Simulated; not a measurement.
# Te4CdMg2, a composed functional: a self-consistent calculation at fixed positions

Program: an electronic-structure code (development build), plane waves with its own PAW datasets. The cell is a known structure type with other elements put in, at an estimated volume. It was generated, and needn't be a real material.

## Input

Lengths are in Å, energies in eV and positions fractional. Keys for the starting density, mixing and convergence are left out.

```yaml
crystal:
  lattice:
    - [0.0, 6.045968, 0.0]
    - [6.045968, 0.0, 0.0]
    - [3.022984, 3.022984, -6.140515]
  atoms:
    - { symbol: Te, position: [0.375, 0.375, 0.75] }
    - { symbol: Te, position: [0.625, 0.125, 0.25] }
    - { symbol: Te, position: [0.875, 0.875, 0.75] }
    - { symbol: Te, position: [0.125, 0.625, 0.25] }
    - { symbol: Cd, position: [0.0, 0.0, 0.0] }
    - { symbol: Mg, position: [0.75, 0.25, 0.5] }
    - { symbol: Mg, position: [0.5, 0.5, 0.0] }
kpoints:
  mp_grid: { grid: [2, 2, 2], shift: [0, 0, 0] }
magnetization:
  spin_polarized: false
scf:
  occupations: { method: fermi_dirac, width: 0.0791 }
hamiltonian:
  pseudopotentials: { kind: paw }
  xc:
    exchange: pbe
    correlation: pbe
    exx: { coeff: 0.325, omega: 0.121 }
basis:
  ecutwfc: 420
```

## Result

The hybrid ran on the mesh above. Its free energy and density were then corrected to a 4×4×3 mesh, by adding the change that a PBE run showed between the two meshes.

- Free energy: -40052.3969 eV per cell, -5721.7710 eV per atom (its zero depends on the PAW datasets)
- Valence electrons: 104
- k-points at the start of the run: 4
- Spin: not polarised

Electrons near each atom are the smooth valence density's integral over a sphere (radii in Å: Te 1.40, Cd 1.40, Mg 1.40). The spheres may overlap, only waves up to 11 Å⁻¹ are summed, and the values aren't ionic charges.

| Atom | Electrons |
|---|---|
| Te 1 | 14.22 |
| Te 2 | 14.22 |
| Te 3 | 14.22 |
| Te 4 | 14.22 |
| Cd 5 | 18.98 |
| Mg 6 | 9.16 |
| Mg 7 | 9.17 |

Long-wave Fourier components of the smooth valence density, as its integral over the cell times exp(-iG·r), in electrons:

| h k l | d, Å | Re | Im |
|---|---|---|---|
| 0 0 1 | 6.141 | 17.9 | 0.00 |
| 0 1 0 | 5.424 | 8.72 | -8.62 |
| 0 1 1 | 5.424 | 8.72 | 8.63 |
| 1 0 0 | 5.424 | 8.72 | 8.62 |
| 1 0 1 | 5.424 | 8.72 | -8.63 |
| 1 1 1 | 4.275 | 16.1 | 0.00 |
| 1 -1 0 | 4.275 | 16.1 | 0.00 |
| 1 1 0 | 3.509 | 29.8 | 42.6 |
| 1 1 2 | 3.509 | 29.8 | -42.6 |
| 1 -1 1 | 3.509 | 29.8 | 42.6 |
| 1 -1 -1 | 3.509 | 29.8 | -42.6 |
| 0 1 2 | 3.390 | 7.02 | -7.40 |
| 0 1 -1 | 3.390 | 7.02 | 7.40 |
| 1 0 2 | 3.390 | 7.02 | 7.40 |

This state isn't known to be the ground state.
